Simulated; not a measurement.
# K2Ho2P2Te6, r2SCAN: a self-consistent calculation at fixed positions

Program: an electronic-structure code (development build), plane waves with its own PAW datasets. The cell is a known structure type with other elements put in, then strained and with its atoms displaced. It was generated, and needn't be a real material.

## Input

Lengths are in Å, energies in eV and positions fractional. Keys for the starting density, mixing and convergence are left out.

```yaml
crystal:
  lattice:
    - [4.303173, -0.00373, 0.069437]
    - [2.158713, -8.313378, 0.073884]
    - [-0.183775, 0.054257, -11.455042]
  atoms:
    - { symbol: K, position: [0.734195, 0.508824, 0.75172] }
    - { symbol: K, position: [0.269076, 0.483801, 0.246706] }
    - { symbol: Ho, position: [0.002361, 0.000873, 0.997526] }
    - { symbol: Ho, position: [0.003269, 0.994468, 0.500761] }
    - { symbol: P, position: [0.446953, 0.081507, 0.749373] }
    - { symbol: P, position: [0.537759, 0.926117, 0.250074] }
    - { symbol: Te, position: [0.368085, 0.253973, 0.949796] }
    - { symbol: Te, position: [0.619564, 0.764009, 0.458857] }
    - { symbol: Te, position: [0.622517, 0.75958, 0.061541] }
    - { symbol: Te, position: [0.373907, 0.239661, 0.555869] }
    - { symbol: Te, position: [0.062438, 0.883953, 0.742145] }
    - { symbol: Te, position: [0.943452, 0.123819, 0.250374] }
kpoints:
  mp_grid: { grid: [4, 2, 2], shift: [0.0, 0.5, 0.0] }
magnetization:
  spin_polarized: false
scf:
  occupations: { method: gaussian, width: 0.1608 }
  lower_state_search: standard
hamiltonian:
  pseudopotentials: { kind: paw }
  xc: r2scan
basis:
  ecutwfc: 500
```

## Result

- Free energy: -69236.7305 eV per cell, -5769.7275 eV per atom (its zero depends on the PAW datasets)
- Energy extrapolated to zero smearing: -69236.4985 eV per cell
- Valence electrons: 166
- k-points at the start of the run: 8
- Spin: not polarised

Electrons near each atom are the smooth valence density's integral over a sphere (radii in Å: K 1.40, Ho 1.40, P 1.39, Te 1.40). The spheres may overlap, only waves up to 11 Å⁻¹ are summed, and the values aren't ionic charges.

| Atom | Electrons |
|---|---|
| K 1 | 7.79 |
| K 2 | 7.79 |
| Ho 3 | 18.93 |
| Ho 4 | 19.01 |
| P 5 | 4.28 |
| P 6 | 4.27 |
| Te 7 | 14.18 |
| Te 8 | 14.22 |
| Te 9 | 14.22 |
| Te 10 | 14.21 |
| Te 11 | 14.20 |
| Te 12 | 14.18 |

Long-wave Fourier components of the smooth valence density, as its integral over the cell times exp(-iG·r), in electrons:

| h k l | d, Å | Re | Im |
|---|---|---|---|
| 0 0 1 | 11.450 | -1.01 | 0.72 |
| 0 1 0 | 8.311 | 54.8 | -0.56 |
| 0 1 -1 | 6.756 | -3.93 | -2.29 |
| 0 1 1 | 6.696 | -0.93 | -1.73 |
| 0 0 2 | 5.725 | 30.3 | -4.59 |
| 0 1 -2 | 4.736 | 22.6 | 2.68 |
| 0 1 2 | 4.694 | 28.0 | 0.49 |
| 1 1 0 | 4.166 | 14.1 | -1.12 |
| 1 0 0 | 4.163 | 14.1 | -2.07 |
| 0 2 0 | 4.156 | 2.23 | 3.89 |
| 1 1 -1 | 3.958 | 7.50 | -0.52 |
| 1 0 -1 | 3.949 | -8.12 | -0.76 |
| 0 2 -1 | 3.918 | 15.6 | -1.54 |
| 0 2 1 | 3.895 | -15.0 | 0.55 |

This state isn't known to be the ground state.
